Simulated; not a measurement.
# LaCuGa3, a composed functional: a self-consistent calculation at fixed positions

Program: an electronic-structure code (development build), plane waves with its own PAW datasets. The cell is strained, with displaced atoms. It was generated, and needn't be a real material.

## Input

Lengths are in Å, energies in eV and positions fractional. Keys for the starting density, mixing and convergence are left out.

```yaml
crystal:
  lattice:
    - [-0.004561, 4.278234, -0.000457]
    - [4.270788, -0.004561, -0.000354]
    - [2.133544, 2.137394, -5.219047]
  atoms:
    - { symbol: La, position: [0.15141, 0.148022, 0.741431] }
    - { symbol: Cu, position: [0.540114, 0.582217, 0.940095] }
    - { symbol: Ga, position: [0.870111, 0.395964, 0.231669] }
    - { symbol: Ga, position: [0.378925, 0.864839, 0.228758] }
    - { symbol: Ga, position: [0.778055, 0.743175, 0.498977] }
kpoints:
  mp_grid: { grid: [5, 5, 4], shift: [0.5, 0.0, 0.0] }
magnetization:
  spin_polarized: false
scf:
  occupations: { method: fermi_dirac }
  lower_state_search: "off"
hamiltonian:
  pseudopotentials: { kind: paw }
  xc: { exchange: r2scan, correlation: pbe }
basis:
  ecutwfc: 500
```

## Result

- Free energy: -24266.1979 eV per cell, -4853.2396 eV per atom (its zero depends on the PAW datasets)
- Energy extrapolated to zero smearing: -24266.1706 eV per cell
- Valence electrons: 69
- k-points at the start of the run: 51
- Spin: not polarised

Electrons near each atom are the smooth valence density's integral over a sphere (radii in Å: La 1.40, Cu 1.40, Ga 1.40). The spheres may overlap, only waves up to 11 Å⁻¹ are summed, and the values aren't ionic charges.

| Atom | Electrons |
|---|---|
| La 1 | 8.17 |
| Cu 2 | 18.72 |
| Ga 3 | 12.14 |
| Ga 4 | 12.13 |
| Ga 5 | 12.37 |

Long-wave Fourier components of the smooth valence density, as its integral over the cell times exp(-iG·r), in electrons:

| h k l | d, Å | Re | Im |
|---|---|---|---|
| 0 0 1 | 5.219 | 7.17 | -8.60 |
| 1 0 1 | 3.959 | -13.1 | -8.34 |
| 1 0 0 | 3.958 | -10.9 | 9.94 |
| 0 1 1 | 3.953 | -9.63 | -2.68 |
| 0 1 0 | 3.952 | -12.4 | 15.2 |
| 1 -1 0 | 3.026 | 8.83 | 1.08 |
| 1 1 1 | 3.019 | 8.19 | -9.48 |
| 1 0 2 | 2.700 | -12.8 | 4.15 |
| 1 0 -1 | 2.699 | -16.0 | -2.39 |
| 0 1 2 | 2.698 | -14.5 | 6.63 |
| 0 1 -1 | 2.697 | -12.2 | -0.43 |
| 1 -1 1 | 2.618 | -0.12 | 29.4 |
| 1 -1 -1 | 2.618 | 3.64 | -19.2 |
| 1 1 2 | 2.614 | 2.22 | 20.0 |

This state isn't known to be the ground state.
